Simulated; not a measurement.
# CRh2B2Er, PBE +U: a self-consistent calculation at fixed positions

Program: an electronic-structure code (development build), plane waves with its own PAW datasets. The cell is a slab in vacuum. It was generated, and needn't be a real material.

## Input

Lengths are in Å, energies in eV and positions fractional. Keys for the starting density, mixing and convergence are left out.

```yaml
crystal:
  lattice:
    - [3.775732, 0.0, 0.0]
    - [1.730926, -5.398991, 0.0]
    - [0.0, 0.0, 11.872412]
  atoms:
    - { symbol: C, position: [0.908172, 0.179136, 0.247745] }
    - { symbol: Rh, position: [0.749084, 0.512402, 0.02899], spin: 1.0 }
    - { symbol: Rh, position: [0.193799, 0.585452, 0.174206], spin: 1.0 }
    - { symbol: B, position: [0.071282, 0.91669, 0.2804] }
    - { symbol: B, position: [0.788549, 0.425327, 0.197301] }
    - { symbol: Er, position: [0.489636, 0.093879, 0.073688], spin: 3.0 }
kpoints:
  mp_grid: { grid: [5, 4, 1], shift: [0.0, 0.0, 0.0] }
magnetization:
  spin_polarized: true
scf:
  occupations: { method: gaussian, width: 0.0128 }
hamiltonian:
  pseudopotentials: { kind: paw }
  xc: pbe
  hubbard:
    projectors: all-electron-ortho-atomic
    sites: [{ species: Er, l: f, u_eff: 5.1 }]
basis:
  ecutwfc: 420
```

## Result

- Free energy: -25451.2100 eV per cell, -4241.8683 eV per atom (its zero depends on the PAW datasets)
- Energy extrapolated to zero smearing: -25451.2100 eV per cell
- Valence electrons: 66
- k-points at the start of the run: 11
- Spin: collinear
- Total spin moment of the cell: about 3.0 μB

Electrons near each atom are the smooth valence density's integral over a sphere (radii in Å: C 1.06, Rh 1.40, B 1.15, Er 1.40). The spheres may overlap, only waves up to 11 Å⁻¹ are summed, and the values aren't ionic charges. The spin moments are the program's own, from other spheres that don't overlap.

| Atom | Electrons | Spin moment, μB |
|---|---|---|
| C 1 | 4.06 | 0.01 |
| Rh 2 | 16.31 | 0.01 |
| Rh 3 | 16.47 | 0.03 |
| B 4 | 2.85 | 0.01 |
| B 5 | 3.54 | 0.00 |
| Er 6 | 19.73 | 2.83 |

Eigenvalues of the Hubbard occupation matrices (spin up; spin down):

- Er 6 4f: 1.00 1.00 1.00 1.00 1.00 1.00 1.00; 0.01 0.02 0.18 1.00 1.00 1.00 1.00

Long-wave Fourier components of the smooth valence density, as its integral over the cell times exp(-iG·r), in electrons:

| h k l | d, Å | Re | Im |
|---|---|---|---|
| 0 0 1 | 11.872 | 43.0 | -36.5 |
| 0 0 2 | 5.936 | 9.13 | -33.6 |
| 0 1 0 | 5.399 | -10.3 | -4.85 |
| 0 1 1 | 4.915 | -7.80 | -0.02 |
| 0 1 -1 | 4.915 | -6.30 | -10.4 |
| 0 1 2 | 3.994 | -1.48 | -1.94 |
| 0 1 -2 | 3.994 | 3.77 | -10.1 |
| 0 0 3 | 3.958 | 0.53 | -16.0 |
| 1 0 0 | 3.595 | -7.41 | 2.20 |
| 1 1 0 | 3.531 | -7.88 | 4.77 |
| 1 0 1 | 3.441 | -17.9 | 5.61 |
| 1 0 -1 | 3.441 | -6.26 | 7.01 |
| 1 1 1 | 3.385 | -3.02 | 0.26 |
| 1 1 -1 | 3.385 | -20.6 | 0.04 |

This state isn't known to be the ground state. An open f shell has many self-consistent states, and a run often ends in a higher one.
